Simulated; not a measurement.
# Ni2Ga2, a composed functional: a self-consistent calculation at fixed positions

Program: an electronic-structure code (development build), plane waves with its own PAW datasets. The cell is strained, with displaced atoms. It was generated, and needn't be a real material.

## Input

Lengths are in Å, energies in eV and positions fractional. Keys for the starting density, mixing and convergence are left out.

```yaml
crystal:
  lattice:
    - [5.913375, -0.007803, 0.063424]
    - [-0.003902, 2.960108, 0.005344]
    - [0.031712, 0.005344, 2.947912]
  atoms:
    - { symbol: Ni, position: [0.224612, 0.522213, 0.443547] }
    - { symbol: Ni, position: [0.729887, 0.514724, 0.526439] }
    - { symbol: Ga, position: [0.003652, 0.956353, 0.953221] }
    - { symbol: Ga, position: [0.518174, 0.965616, 0.023312] }
kpoints:
  mp_grid: { grid: [3, 6, 6], shift: [0.0, 0.5, 0.5] }
magnetization:
  spin_polarized: false
scf:
  occupations: { method: fermi_dirac }
  lower_state_search: "off"
hamiltonian:
  pseudopotentials: { kind: paw }
  xc: { exchange: r2scan, correlation: pbe }
basis:
  ecutwfc: 500
```

## Result

- Free energy: -19269.7182 eV per cell, -4817.4295 eV per atom (its zero depends on the PAW datasets)
- Energy extrapolated to zero smearing: -19269.6927 eV per cell
- Valence electrons: 62
- k-points at the start of the run: 54
- Spin: not polarised

Electrons near each atom are the smooth valence density's integral over a sphere (radii in Å: Ni 1.38, Ga 1.40). The spheres may overlap, only waves up to 11 Å⁻¹ are summed, and the values aren't ionic charges.

| Atom | Electrons |
|---|---|
| Ni 1 | 17.79 |
| Ni 2 | 17.89 |
| Ga 3 | 12.33 |
| Ga 4 | 12.31 |

Long-wave Fourier components of the smooth valence density, as its integral over the cell times exp(-iG·r), in electrons:

| h k l | d, Å | Re | Im |
|---|---|---|---|
| 1 0 0 | 5.912 | 0.62 | 1.13 |
| 0 1 0 | 2.960 | -9.50 | 7.60 |
| 2 0 0 | 2.956 | -8.26 | -10.2 |
| 0 0 1 | 2.947 | -8.58 | -1.17 |
| 1 0 1 | 2.661 | -6.89 | 2.80 |
| 1 -1 0 | 2.650 | -0.91 | -0.01 |
| 1 1 0 | 2.644 | -0.04 | 1.24 |
| 1 0 -1 | 2.615 | 5.76 | -2.60 |
| 2 0 1 | 2.110 | 33.1 | 6.91 |
| 2 -1 0 | 2.095 | 33.2 | 3.18 |
| 0 1 1 | 2.092 | 34.3 | 3.89 |
| 2 1 0 | 2.089 | 35.5 | 5.20 |
| 0 1 -1 | 2.085 | 34.1 | -1.96 |
| 2 0 -1 | 2.065 | 34.3 | 1.05 |

This state isn't known to be the ground state.
